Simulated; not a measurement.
# MnCo, PBE: a self-consistent calculation at fixed positions

Program: an electronic-structure code (development build), plane waves with its own PAW datasets. The cell is a known structure type with other elements put in, at an estimated volume. It was generated, and needn't be a real material.

## Input

Lengths are in Å, energies in eV and positions fractional. Keys for the starting density, mixing and convergence are left out.

```yaml
crystal:
  lattice:
    - [2.60154311, 0.0, 0.0]
    - [-1.30077156, 2.25300242, 0.0]
    - [0.0, 0.0, 4.21449984]
  atoms:
    - { symbol: Mn, position: [0.333333333, 0.666666667, 0.25], spin: 2.74, spin_axis: [-0.00215, -0.47908, -0.87777] }
    - { symbol: Co, position: [0.666666667, 0.333333333, 0.75], spin: 1.83, spin_axis: [-0.54994, 0.13378, 0.82442] }
kpoints:
  mp_grid: { grid: [8, 8, 4], shift: [0.0, 0.0, 0.0] }
magnetization:
  noncollinear: true
  spin_orbit: false
scf:
  occupations: { method: cold, width: 0.0957 }
hamiltonian:
  pseudopotentials: { kind: paw }
  xc: pbe
basis:
  ecutwfc: 420
```

## Result

The moments were held by a constraint that the input above leaves out: spin_locking {"lock_directions": true}.

- Free energy: -9024.5132 eV per cell, -4512.2566 eV per atom (its zero depends on the PAW datasets)
- Energy extrapolated to zero smearing: -9024.5132 eV per cell
- Valence electrons: 32
- k-points at the start of the run: 30
- Spin: spinor wavefunctions
- Total spin moment of the cell: about (-0.6, -0.5, -0.2) μB

Electrons near each atom are the smooth valence density's integral over a sphere (radii in Å: Mn 1.40, Co 1.39). The spheres may overlap, only waves up to 11 Å⁻¹ are summed, and the values aren't ionic charges. The spin moments are the program's own, under a smooth weight round each atom that overlaps its neighbours', so an atom can show some of a neighbour's spin and they needn't add up to the total.

| Atom | Electrons | Spin moment (x, y, z), μB |
|---|---|---|
| Mn 1 | 14.71 | 0.00, -0.58, -1.06 |
| Co 2 | 16.73 | -0.60, 0.14, 0.89 |

Long-wave Fourier components of the smooth valence density, as its integral over the cell times exp(-iG·r), in electrons:

| h k l | d, Å | Re | Im |
|---|---|---|---|
| 0 0 1 | 4.215 | 0.00 | 2.15 |
| 1 0 0 | 2.253 | -9.39 | 1.86 |
| 0 1 0 | 2.253 | -9.39 | -1.86 |
| 1 -1 0 | 2.253 | -9.39 | -1.86 |
| 0 0 2 | 2.107 | -17.8 | 0.00 |
| 1 0 1 | 1.987 | -14.6 | -1.04 |
| 1 0 -1 | 1.987 | 14.6 | 1.04 |
| 0 1 1 | 1.987 | 14.6 | -1.04 |
| 0 1 -1 | 1.987 | -14.6 | 1.04 |
| 1 -1 1 | 1.987 | 14.6 | -1.04 |
| 1 -1 -1 | 1.987 | -14.6 | 1.04 |
| 0 1 2 | 1.539 | 6.36 | 1.64 |
| 0 1 -2 | 1.539 | 6.36 | 1.64 |
| 1 0 2 | 1.539 | 6.36 | -1.64 |
